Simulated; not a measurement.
# Cl6H2Pt, r2SCAN: a self-consistent calculation at fixed positions

Program: an electronic-structure code (development build), plane waves with its own PAW datasets. The cell is a known structure type with other elements put in, at an estimated volume. It was generated, and needn't be a real material.

## Input

Lengths are in Å, energies in eV and positions fractional. Keys for the starting density, mixing and convergence are left out.

```yaml
crystal:
  lattice:
    - [4.123688, 0.0, 0.0]
    - [-0.499648, 6.463973, 0.0]
    - [-1.101326, -1.991245, 7.427903]
  atoms:
    - { symbol: Cl, position: [0.4047, 0.0107, 0.2812] }
    - { symbol: Cl, position: [0.5953, 0.9893, 0.7188] }
    - { symbol: Cl, position: [0.2453, 0.306, 0.0546] }
    - { symbol: Cl, position: [0.7547, 0.694, 0.9454] }
    - { symbol: H, position: [0.1853, 0.2605, 0.2818] }
    - { symbol: H, position: [0.8147, 0.7395, 0.7182] }
    - { symbol: Pt, position: [0.5, 0.5, 0.5] }
    - { symbol: Cl, position: [0.1953, 0.3581, 0.6589] }
    - { symbol: Cl, position: [0.8047, 0.6419, 0.3411] }
kpoints:
  mp_grid: { grid: [5, 3, 3], shift: [0.5, 0.0, 0.0] }
magnetization:
  spin_polarized: false
scf:
  occupations: { method: fermi_dirac }
  lower_state_search: "off"
hamiltonian:
  pseudopotentials: { kind: paw }
  xc: r2scan
basis:
  ecutwfc: 500
```

## Result

- Free energy: -19066.8526 eV per cell, -2118.5392 eV per atom (its zero depends on the PAW datasets)
- Energy extrapolated to zero smearing: -19066.6816 eV per cell
- Valence electrons: 62
- k-points at the start of the run: 23
- Spin: not polarised

Electrons near each atom are the smooth valence density's integral over a sphere (radii in Å: Cl 1.28, H 0.66, Pt 1.40). The spheres may overlap, only waves up to 11 Å⁻¹ are summed, and the values aren't ionic charges.

| Atom | Electrons |
|---|---|
| Cl 1 | 5.97 |
| Cl 2 | 5.97 |
| Cl 3 | 5.98 |
| Cl 4 | 5.98 |
| H 5 | 0.44 |
| H 6 | 0.44 |
| Pt 7 | 16.93 |
| Cl 8 | 6.21 |
| Cl 9 | 6.21 |

Long-wave Fourier components of the smooth valence density, as the integral over the cell of the density times exp(-iG·r), in electrons:

| h k l | d, Å | Re | Im |
|---|---|---|---|
| 0 0 1 | 7.428 | -14.0 | 0.00 |
| 0 1 0 | 6.244 | -15.4 | 0.00 |
| 0 1 -1 | 5.537 | 11.6 | 0.00 |
| 0 1 1 | 4.266 | 13.1 | 0.00 |
| 1 0 0 | 4.054 | -17.2 | 0.00 |
| 1 0 -1 | 3.837 | 15.0 | 0.00 |
| 0 0 2 | 3.714 | 6.77 | 0.00 |
| 0 1 -2 | 3.632 | -9.78 | 0.00 |
| 1 -1 0 | 3.597 | 19.1 | 0.00 |
| 1 0 1 | 3.333 | 9.88 | 0.00 |
| 1 1 -1 | 3.304 | -7.63 | 0.00 |
| 1 -1 1 | 3.240 | -14.7 | 0.00 |
| 1 -1 -1 | 3.235 | 2.51 | 0.00 |
| 1 1 0 | 3.233 | -10.2 | 0.00 |

This state isn't known to be the ground state.
